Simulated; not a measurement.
# F6Pb2TeMg, r2SCAN: a self-consistent calculation at fixed positions

Program: an electronic-structure code (development build), plane waves with its own PAW datasets. The cell is a known structure type with other elements put in, at an estimated volume. It was generated, and needn't be a real material.

## Input

Lengths are in Å, energies in eV and positions fractional. Keys for the starting density, mixing and convergence are left out.

```yaml
crystal:
  lattice:
    - [0.0, 4.195661, 4.195661]
    - [4.195661, 0.0, 4.195661]
    - [4.195661, 4.195661, 0.0]
  atoms:
    - { symbol: F, position: [0.7393, 0.2607, 0.2607] }
    - { symbol: F, position: [0.2607, 0.7393, 0.2607] }
    - { symbol: F, position: [0.2607, 0.7393, 0.7393] }
    - { symbol: F, position: [0.7393, 0.2607, 0.7393] }
    - { symbol: F, position: [0.2607, 0.2607, 0.7393] }
    - { symbol: F, position: [0.7393, 0.7393, 0.2607] }
    - { symbol: Pb, position: [0.25, 0.25, 0.25] }
    - { symbol: Pb, position: [0.75, 0.75, 0.75] }
    - { symbol: Te, position: [0.5, 0.5, 0.5] }
    - { symbol: Mg, position: [0.0, 0.0, 0.0] }
kpoints:
  mp_grid: { grid: [4, 4, 4], shift: [0.0, 0.0, 0.0] }
magnetization:
  spin_polarized: false
scf:
  occupations: { method: fermi_dirac }
  lower_state_search: "off"
hamiltonian:
  pseudopotentials: { kind: paw }
  xc: r2scan
basis:
  ecutwfc: 500
```

## Result

- Free energy: -37618.1029 eV per cell, -3761.8103 eV per atom (its zero depends on the PAW datasets)
- Energy extrapolated to zero smearing: -37618.0367 eV per cell
- Valence electrons: 96
- k-points at the start of the run: 8
- Spin: not polarised

Electrons near each atom are the smooth valence density's integral over a sphere (radii in Å: F 0.96, Pb 1.40, Te 1.40, Mg 1.40). The spheres may overlap, only waves up to 11 Å⁻¹ are summed, and the values aren't ionic charges.

| Atom | Electrons |
|---|---|
| F 1 | 6.78 |
| F 2 | 6.78 |
| F 3 | 6.78 |
| F 4 | 6.78 |
| F 5 | 6.78 |
| F 6 | 6.78 |
| Pb 7 | 11.93 |
| Pb 8 | 11.93 |
| Te 9 | 14.54 |
| Mg 10 | 8.94 |

Long-wave Fourier components of the smooth valence density, as its integral over the cell times exp(-iG·r), in electrons:

| h k l | d, Å | Re | Im |
|---|---|---|---|
| 0 0 1 | 4.845 | -6.61 | 0.00 |
| 0 1 0 | 4.845 | -6.61 | 0.00 |
| 1 0 0 | 4.845 | -6.61 | 0.00 |
| 1 1 1 | 4.845 | -6.61 | 0.00 |
| 0 1 1 | 4.196 | 12.2 | 0.00 |
| 1 0 1 | 4.196 | 12.2 | 0.00 |
| 1 1 0 | 4.196 | 12.2 | 0.00 |
| 1 2 1 | 2.967 | 20.2 | 0.00 |
| 2 1 1 | 2.967 | 20.2 | 0.00 |
| 0 1 -1 | 2.967 | 20.2 | 0.00 |
| 1 0 -1 | 2.967 | 20.2 | 0.00 |
| 1 1 2 | 2.967 | 20.2 | 0.00 |
| 1 -1 0 | 2.967 | 20.2 | 0.00 |
| 1 1 -1 | 2.530 | -0.76 | 0.00 |

This state isn't known to be the ground state.
